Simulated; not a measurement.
# Ca2Ir2Ga4, a composed functional: a self-consistent calculation at fixed positions

Program: an electronic-structure code (development build), plane waves with its own PAW datasets. The cell is a known structure type with other elements put in, then strained and with its atoms displaced. It was generated, and needn't be a real material.

## Input

Lengths are in Å, energies in eV and positions fractional. Keys for the starting density, mixing and convergence are left out.

```yaml
crystal:
  lattice:
    - [3.990726, -0.025471, -0.023519]
    - [2.027891, -5.080954, -0.047482]
    - [0.040336, -0.047974, -6.86734]
  atoms:
    - { symbol: Ca, position: [0.426321, 0.143852, 0.244427] }
    - { symbol: Ca, position: [0.528002, 0.895167, 0.762734] }
    - { symbol: Ir, position: [0.289127, 0.429176, 0.7404] }
    - { symbol: Ir, position: [0.740221, 0.587364, 0.243163] }
    - { symbol: Ga, position: [0.141639, 0.708634, 0.423408] }
    - { symbol: Ga, position: [0.821648, 0.334599, 0.937725] }
    - { symbol: Ga, position: [0.859075, 0.321822, 0.569948] }
    - { symbol: Ga, position: [0.192933, 0.661025, 0.076423] }
kpoints:
  mp_grid: { grid: [3, 2, 2], shift: [0, 0, 0] }
magnetization:
  spin_polarized: false
scf:
  occupations: { method: methfessel_paxton, width: 0.0109 }
hamiltonian:
  pseudopotentials: { kind: paw }
  xc:
    exchange: pbe
    correlation: pbe
    exx: [{ coeff: 0.237, omega: 1.049 }, { coeff: 0.042 }]
basis:
  ecutwfc: 420
```

## Result

The hybrid ran on the mesh above. Its free energy and density were then corrected to a 5×4×3 mesh, by adding the change that a PBE run showed between the two meshes.

- Free energy: -42643.2942 eV per cell, -5330.4118 eV per atom (its zero depends on the PAW datasets)
- Valence electrons: 106
- k-points at the start of the run: 8
- Spin: not polarised

Electrons near each atom are the smooth valence density's integral over a sphere (radii in Å: Ca 1.40, Ir 1.40, Ga 1.40). The spheres may overlap, only waves up to 11 Å⁻¹ are summed, and the values aren't ionic charges.

| Atom | Electrons |
|---|---|
| Ca 1 | 8.62 |
| Ca 2 | 8.61 |
| Ir 3 | 16.42 |
| Ir 4 | 16.54 |
| Ga 5 | 12.49 |
| Ga 6 | 12.55 |
| Ga 7 | 12.54 |
| Ga 8 | 12.74 |

Long-wave Fourier components of the smooth valence density, as its integral over the cell times exp(-iG·r), in electrons:

| h k l | d, Å | Re | Im |
|---|---|---|---|
| 0 0 1 | 6.867 | 0.96 | -1.45 |
| 0 1 0 | 5.067 | -33.0 | 0.49 |
| 0 1 1 | 4.105 | 16.1 | 0.27 |
| 0 1 -1 | 4.051 | -21.0 | -0.57 |
| 1 1 0 | 3.729 | 2.10 | -0.47 |
| 1 0 0 | 3.697 | 4.65 | -1.85 |
| 0 0 2 | 3.433 | -10.7 | -2.42 |
| 1 1 1 | 3.299 | -0.44 | 0.75 |
| 1 0 1 | 3.263 | -0.81 | -1.69 |
| 1 1 -1 | 3.255 | 1.81 | -2.34 |
| 1 0 -1 | 3.247 | -8.10 | 3.70 |
| 0 1 2 | 2.861 | -3.00 | 2.80 |
| 0 1 -2 | 2.824 | 1.94 | -5.17 |
| 1 2 0 | 2.595 | -23.5 | 1.32 |

This state isn't known to be the ground state.
